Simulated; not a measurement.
# F3CrB, a composed functional: a self-consistent calculation at fixed positions

Program: an electronic-structure code (development build), plane waves with its own PAW datasets. The cell is a known structure type with other elements put in, then strained and with its atoms displaced. It was generated, and needn't be a real material.

## Input

Lengths are in Å, energies in eV and positions fractional. Keys for the starting density, mixing and convergence are left out.

```yaml
crystal:
  lattice:
    - [3.652461, 0.009169, 0.017708]
    - [0.009169, 3.614393, -0.001806]
    - [0.017708, -0.001806, 3.60908]
  atoms:
    - { symbol: F, position: [0.524092, 0.484595, 0.086769] }
    - { symbol: F, position: [0.967665, 0.428847, 0.521713] }
    - { symbol: F, position: [0.452542, 0.990156, 0.499496] }
    - { symbol: Cr, position: [0.486276, 0.553883, 0.55668], spin: 3.0 }
    - { symbol: B, position: [0.020981, 0.07368, 0.979197] }
kpoints:
  mp_grid: { grid: [5, 5, 5], shift: [0, 0, 0] }
magnetization:
  spin_polarized: true
scf:
  occupations: { method: cold, width: 0.1227 }
hamiltonian:
  pseudopotentials: { kind: paw }
  xc:
    exchange: pbe
    correlation: pbe
    exx: { coeff: 0.102, omega: 0.23 }
basis:
  ecutwfc: 420
```

## Result

- Free energy: -5951.2997 eV per cell, -1190.2599 eV per atom (its zero depends on the PAW datasets)
- Energy extrapolated to zero smearing: -5951.2996 eV per cell
- Valence electrons: 38
- k-points at the start of the run: 63
- Spin: collinear
- Total spin moment of the cell: about 2.4 μB

Electrons near each atom are the smooth valence density's integral over a sphere (radii in Å: F 0.96, Cr 1.40, B 1.15). The spheres may overlap, only waves up to 11 Å⁻¹ are summed, and the values aren't ionic charges. The spin moments are the program's own, from other spheres that don't overlap.

| Atom | Electrons | Spin moment, μB |
|---|---|---|
| F 1 | 6.87 | 0.02 |
| F 2 | 6.82 | 0.01 |
| F 3 | 6.96 | 0.06 |
| Cr 4 | 15.93 | 1.98 |
| B 5 | 2.07 | -0.27 |

Long-wave Fourier components of the smooth valence density, as its integral over the cell times exp(-iG·r), in electrons:

| h k l | d, Å | Re | Im |
|---|---|---|---|
| 1 0 0 | 3.652 | -14.4 | -0.74 |
| 0 1 0 | 3.614 | -13.6 | 0.08 |
| 0 0 1 | 3.609 | -14.7 | 1.50 |
| 1 0 1 | 2.580 | 4.97 | 2.10 |
| 1 1 0 | 2.576 | 5.09 | -7.53 |
| 1 -1 0 | 2.563 | 3.72 | 2.52 |
| 0 1 -1 | 2.555 | 4.36 | -0.85 |
| 1 0 -1 | 2.555 | 3.93 | 1.20 |
| 0 1 1 | 2.553 | 2.50 | -2.23 |
| 1 1 1 | 2.103 | 5.62 | 5.08 |
| 1 -1 1 | 2.097 | 4.45 | -3.87 |
| 1 1 -1 | 2.090 | 3.98 | 5.49 |
| 1 -1 -1 | 2.082 | 7.79 | -3.14 |
| 2 0 0 | 1.826 | 15.9 | 3.35 |

This state isn't known to be the ground state.
